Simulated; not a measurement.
# O6Ba2B2Ca, a composed functional: a self-consistent calculation at fixed positions

Program: an electronic-structure code (development build), plane waves with its own PAW datasets. The cell is strained, with displaced atoms. It was generated, and needn't be a real material.

## Input

Lengths are in Å, energies in eV and positions fractional. Keys for the starting density, mixing and convergence are left out.

```yaml
crystal:
  lattice:
    - [-0.00515, 5.464545, -0.102267]
    - [4.935501, -2.736841, 0.016023]
    - [-1.560592, 2.842604, -5.991]
  atoms:
    - { symbol: O, position: [0.305966, 0.35963, 0.806366] }
    - { symbol: O, position: [0.744477, 0.6274, 0.180165] }
    - { symbol: Ba, position: [0.211525, 0.753, 0.336722] }
    - { symbol: Ba, position: [0.783213, 0.23136, 0.677237] }
    - { symbol: O, position: [0.319908, 0.780724, 0.699219] }
    - { symbol: O, position: [0.250663, 0.219834, 0.283407] }
    - { symbol: O, position: [0.705349, 0.24287, 0.261335] }
    - { symbol: O, position: [0.735541, 0.733382, 0.707322] }
    - { symbol: B, position: [0.411979, 0.636521, 0.74203] }
    - { symbol: B, position: [0.566132, 0.385947, 0.253703] }
    - { symbol: Ca, position: [0.973104, 0.988222, 0.017479] }
kpoints:
  mp_grid: { grid: [4, 4, 3], shift: [0.5, 0.5, 0.0] }
magnetization:
  spin_polarized: false
scf:
  occupations: { method: fermi_dirac }
  lower_state_search: "off"
hamiltonian:
  pseudopotentials: { kind: paw }
  xc: { exchange: { b88: 0.19, pbe: 0.81 }, correlation: pbe }
basis:
  ecutwfc: 420
```

## Result

- Free energy: -17458.6553 eV per cell, -1587.1505 eV per atom (its zero depends on the PAW datasets)
- Energy extrapolated to zero smearing: -17458.6553 eV per cell
- Valence electrons: 72
- k-points at the start of the run: 24
- Spin: not polarised

Electrons near each atom are the smooth valence density's integral over a sphere (radii in Å: O 0.95, Ba 1.40, B 1.15, Ca 1.40). The spheres may overlap, only waves up to 11 Å⁻¹ are summed, and the values aren't ionic charges.

| Atom | Electrons |
|---|---|
| O 1 | 5.67 |
| O 2 | 5.84 |
| Ba 3 | 7.38 |
| Ba 4 | 7.39 |
| O 5 | 5.92 |
| O 6 | 5.77 |
| O 7 | 5.87 |
| O 8 | 5.74 |
| B 9 | 4.60 |
| B 10 | 4.99 |
| Ca 11 | 8.58 |

Long-wave Fourier components of the smooth valence density, as the integral over the cell of the density times exp(-iG·r), in electrons:

| h k l | d, Å | Re | Im |
|---|---|---|---|
| 0 0 1 | 5.948 | 0.54 | -0.76 |
| 0 1 0 | 4.780 | -0.02 | 0.38 |
| 1 -1 1 | 4.646 | 0.79 | -0.26 |
| 1 0 0 | 4.562 | 0.30 | 1.72 |
| 1 0 1 | 4.286 | 7.22 | -0.43 |
| 0 1 -1 | 4.277 | 9.53 | -0.65 |
| 1 -1 0 | 4.178 | 6.85 | -1.67 |
| 0 1 1 | 3.345 | -3.71 | -1.88 |
| 1 -1 2 | 3.299 | 3.47 | 2.10 |
| 1 0 -1 | 3.192 | 2.76 | 5.51 |
| 0 0 2 | 2.974 | -23.2 | -4.10 |
| 1 0 2 | 2.919 | 23.7 | -0.59 |
| 0 1 -2 | 2.862 | 2.53 | 3.11 |
| 1 -1 -1 | 2.831 | 20.9 | -0.62 |

This state isn't known to be the ground state.
